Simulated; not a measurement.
# Os4S8, r2SCAN: a self-consistent calculation at fixed positions

Program: an electronic-structure code (development build), plane waves with its own PAW datasets. The cell is strained, with displaced atoms. It was generated, and needn't be a real material.

## Input

Lengths are in Å, energies in eV and positions fractional. Keys for the starting density, mixing and convergence are left out.

```yaml
crystal:
  lattice:
    - [5.615536, 0.065262, 0.028231]
    - [0.065262, 5.703968, 0.004969]
    - [0.028231, 0.004969, 5.635176]
  atoms:
    - { symbol: Os, position: [0.999693, 0.989608, 0.966402] }
    - { symbol: Os, position: [0.556456, 0.022787, 0.47709] }
    - { symbol: Os, position: [0.476701, 0.498335, 0.989347] }
    - { symbol: Os, position: [0.025703, 0.498997, 0.49229] }
    - { symbol: S, position: [0.604505, 0.607763, 0.605274] }
    - { symbol: S, position: [0.913933, 0.393734, 0.08839] }
    - { symbol: S, position: [0.151248, 0.882173, 0.369382] }
    - { symbol: S, position: [0.372092, 0.122248, 0.878707] }
    - { symbol: S, position: [0.372501, 0.388836, 0.35887] }
    - { symbol: S, position: [0.122032, 0.601747, 0.890038] }
    - { symbol: S, position: [0.858849, 0.136988, 0.60876] }
    - { symbol: S, position: [0.622653, 0.844188, 0.138269] }
kpoints:
  mp_grid: { grid: [3, 3, 3], shift: [0.5, 0.0, 0.5] }
magnetization:
  spin_polarized: false
scf:
  occupations: { method: fermi_dirac, width: 0.04 }
  lower_state_search: "off"
hamiltonian:
  pseudopotentials: { kind: paw }
  xc: r2scan
basis:
  ecutwfc: 500
```

## Result

- Free energy: -52838.8365 eV per cell, -4403.2364 eV per atom (its zero depends on the PAW datasets)
- Energy extrapolated to zero smearing: -52838.8360 eV per cell
- Valence electrons: 112
- k-points at the start of the run: 14
- Spin: not polarised

Electrons near each atom are the smooth valence density's integral over a sphere (radii in Å: Os 1.40, S 1.32). The spheres may overlap, only waves up to 11 Å⁻¹ are summed, and the values aren't ionic charges.

| Atom | Electrons |
|---|---|
| Os 1 | 15.14 |
| Os 2 | 15.55 |
| Os 3 | 15.49 |
| Os 4 | 15.26 |
| S 5 | 5.56 |
| S 6 | 5.72 |
| S 7 | 5.48 |
| S 8 | 5.59 |
| S 9 | 5.91 |
| S 10 | 6.11 |
| S 11 | 6.14 |
| S 12 | 5.71 |

Long-wave Fourier components of the smooth valence density, as the integral over the cell of the density times exp(-iG·r), in electrons:

| h k l | d, Å | Re | Im |
|---|---|---|---|
| 0 1 0 | 5.703 | -2.22 | -1.19 |
| 0 0 1 | 5.635 | 0.28 | 0.10 |
| 1 0 0 | 5.614 | 0.36 | -1.09 |
| 1 1 0 | 4.048 | 0.67 | 8.64 |
| 0 1 1 | 4.011 | 0.32 | 2.74 |
| 0 1 -1 | 4.005 | -2.65 | 1.93 |
| 1 0 1 | 3.997 | 0.49 | -1.68 |
| 1 0 -1 | 3.957 | 1.33 | -7.59 |
| 1 -1 0 | 3.955 | -0.07 | 6.43 |
| 1 1 1 | 3.300 | 28.2 | 0.95 |
| 1 1 -1 | 3.275 | 27.3 | -8.61 |
| 1 -1 1 | 3.247 | 31.6 | 0.32 |
| 1 -1 -1 | 3.228 | 29.8 | -6.51 |
| 0 2 0 | 2.851 | 35.4 | -1.12 |

This state isn't known to be the ground state.
